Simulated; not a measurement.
# F6FeNb, PBE: a self-consistent calculation at fixed positions

Program: an electronic-structure code (development build), plane waves with its own PAW datasets. The cell is disordered. It was generated, and needn't be a real material.

## Input

Lengths are in Å, energies in eV and positions fractional. Keys for the starting density, mixing and convergence are left out.

```yaml
crystal:
  lattice:
    - [5.585049, -0.475458, -0.797505]
    - [-0.2879, 4.284163, 0.227896]
    - [-0.111731, -0.553485, 5.230735]
  atoms:
    - { symbol: F, position: [0.106336, 0.980909, 0.818321] }
    - { symbol: F, position: [0.396553, 0.263091, 0.024565] }
    - { symbol: F, position: [0.346729, 0.66939, 0.865554] }
    - { symbol: F, position: [0.632706, 0.907179, 0.099089] }
    - { symbol: F, position: [0.43898, 0.061256, 0.69224] }
    - { symbol: F, position: [0.826339, 0.148225, 0.612941] }
    - { symbol: Fe, position: [0.530229, 0.565994, 0.466694] }
    - { symbol: Nb, position: [0.961352, 0.469392, 0.113029] }
kpoints:
  mp_grid: { grid: [3, 4, 4], shift: [0.0, 0.0, 0.0] }
magnetization:
  spin_polarized: false
scf:
  occupations: { method: fermi_dirac }
  lower_state_search: "off"
hamiltonian:
  pseudopotentials: { kind: paw }
  xc: pbe
basis:
  ecutwfc: 420
```

## Result

- Free energy: -13863.5314 eV per cell, -1732.9414 eV per atom (its zero depends on the PAW datasets)
- Energy extrapolated to zero smearing: -13863.2519 eV per cell
- Valence electrons: 71
- k-points at the start of the run: 26
- Spin: not polarised

Electrons near each atom are the smooth valence density's integral over a sphere (radii in Å: F 0.96, Fe 1.40, Nb 1.40). The spheres may overlap, only waves up to 11 Å⁻¹ are summed, and the values aren't ionic charges.

| Atom | Electrons |
|---|---|
| F 1 | 6.50 |
| F 2 | 6.50 |
| F 3 | 6.50 |
| F 4 | 6.52 |
| F 5 | 6.51 |
| F 6 | 6.52 |
| Fe 7 | 14.59 |
| Nb 8 | 10.46 |

Long-wave Fourier components of the smooth valence density, as its integral over the cell times exp(-iG·r), in electrons:

| h k l | d, Å | Re | Im |
|---|---|---|---|
| 1 0 0 | 5.517 | -15.3 | -0.08 |
| 0 0 1 | 5.185 | 5.21 | 6.99 |
| 0 1 0 | 4.234 | -3.24 | -0.40 |
| 1 0 -1 | 4.127 | 0.34 | -7.83 |
| 1 -1 0 | 3.668 | 1.99 | 6.26 |
| 1 0 1 | 3.505 | 18.3 | -9.39 |
| 0 1 -1 | 3.410 | 2.95 | -15.6 |
| 0 1 1 | 3.163 | 6.35 | 13.2 |
| 1 1 0 | 3.117 | 5.07 | -5.78 |
| 1 -1 -1 | 3.055 | -12.8 | -1.52 |
| 1 -1 1 | 2.937 | -6.49 | -4.62 |
| 1 1 -1 | 2.865 | -17.6 | -4.31 |
| 2 0 0 | 2.759 | 16.2 | 6.25 |
| 2 0 -1 | 2.618 | 1.66 | 7.02 |

This state isn't known to be the ground state.
